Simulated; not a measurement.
# Os2B4, r2SCAN with spin-orbit coupling: a self-consistent calculation at fixed positions

Program: an electronic-structure code (development build), plane waves with its own PAW datasets. The cell is strained, with displaced atoms. It was generated, and needn't be a real material.

## Input

Lengths are in Å, energies in eV and positions fractional. Keys for the starting density, mixing and convergence are left out.

```yaml
crystal:
  lattice:
    - [4.760578, 0.003058, -0.005639]
    - [0.001875, 2.889767, -0.008027]
    - [-0.004907, -0.011392, 4.092515]
  atoms:
    - { symbol: Os, position: [0.994548, 0.969934, 0.16479], spin: 2, spin_axis: [-0.0012, -0.00278, 1.0] }
    - { symbol: Os, position: [0.495881, 0.494558, 0.843976], spin: 2, spin_axis: [-0.0012, -0.00278, 1.0] }
    - { symbol: B, position: [0.810758, 0.006421, 0.633459] }
    - { symbol: B, position: [0.188874, 0.012221, 0.640099] }
    - { symbol: B, position: [0.296316, 0.502597, 0.357247] }
    - { symbol: B, position: [0.691636, 0.511933, 0.370356] }
kpoints:
  mp_grid: { grid: [4, 6, 5], shift: [0.5, 0.5, 0.0] }
magnetization:
  noncollinear: true
  spin_orbit: true
scf:
  occupations: { method: fermi_dirac }
hamiltonian:
  pseudopotentials: { kind: paw_fr }
  xc: r2scan
basis:
  ecutwfc: 500
```

## Result

- Free energy: -23373.2393 eV per cell, -3895.5399 eV per atom (its zero depends on the PAW datasets)
- Energy extrapolated to zero smearing: -23373.2187 eV per cell
- Valence electrons: 44
- k-points at the start of the run: 120
- Spin: spinor wavefunctions, with every site's spin moment under 0.01 μB

Electrons near each atom are the smooth valence density's integral over a sphere (radii in Å: Os 1.40, B 1.15). The spheres may overlap, only waves up to 11 Å⁻¹ are summed, and the values aren't ionic charges.

| Atom | Electrons |
|---|---|
| Os 1 | 15.44 |
| Os 2 | 15.33 |
| B 3 | 3.38 |
| B 4 | 3.35 |
| B 5 | 3.33 |
| B 6 | 3.35 |

Long-wave Fourier components of the smooth valence density, as the integral over the cell of the density times exp(-iG·r), in electrons:

| h k l | d, Å | Re | Im |
|---|---|---|---|
| 1 0 0 | 4.761 | 0.21 | 0.05 |
| 0 0 1 | 4.093 | 7.22 | -0.33 |
| 1 0 -1 | 3.107 | -0.96 | 14.3 |
| 1 0 1 | 3.100 | -0.13 | -14.5 |
| 0 1 0 | 2.890 | -0.14 | 1.33 |
| 1 1 0 | 2.472 | 15.4 | 2.00 |
| 1 -1 0 | 2.469 | 15.7 | -1.08 |
| 2 0 0 | 2.380 | 11.0 | 0.71 |
| 0 1 -1 | 2.367 | -1.85 | 9.32 |
| 0 1 1 | 2.354 | 1.07 | -8.22 |
| 1 1 -1 | 2.121 | 4.46 | 0.83 |
| 1 -1 1 | 2.117 | 4.61 | -0.53 |
| 1 -1 -1 | 2.111 | 5.90 | -0.41 |
| 1 1 1 | 2.110 | 6.14 | 0.84 |

This state isn't known to be the ground state.
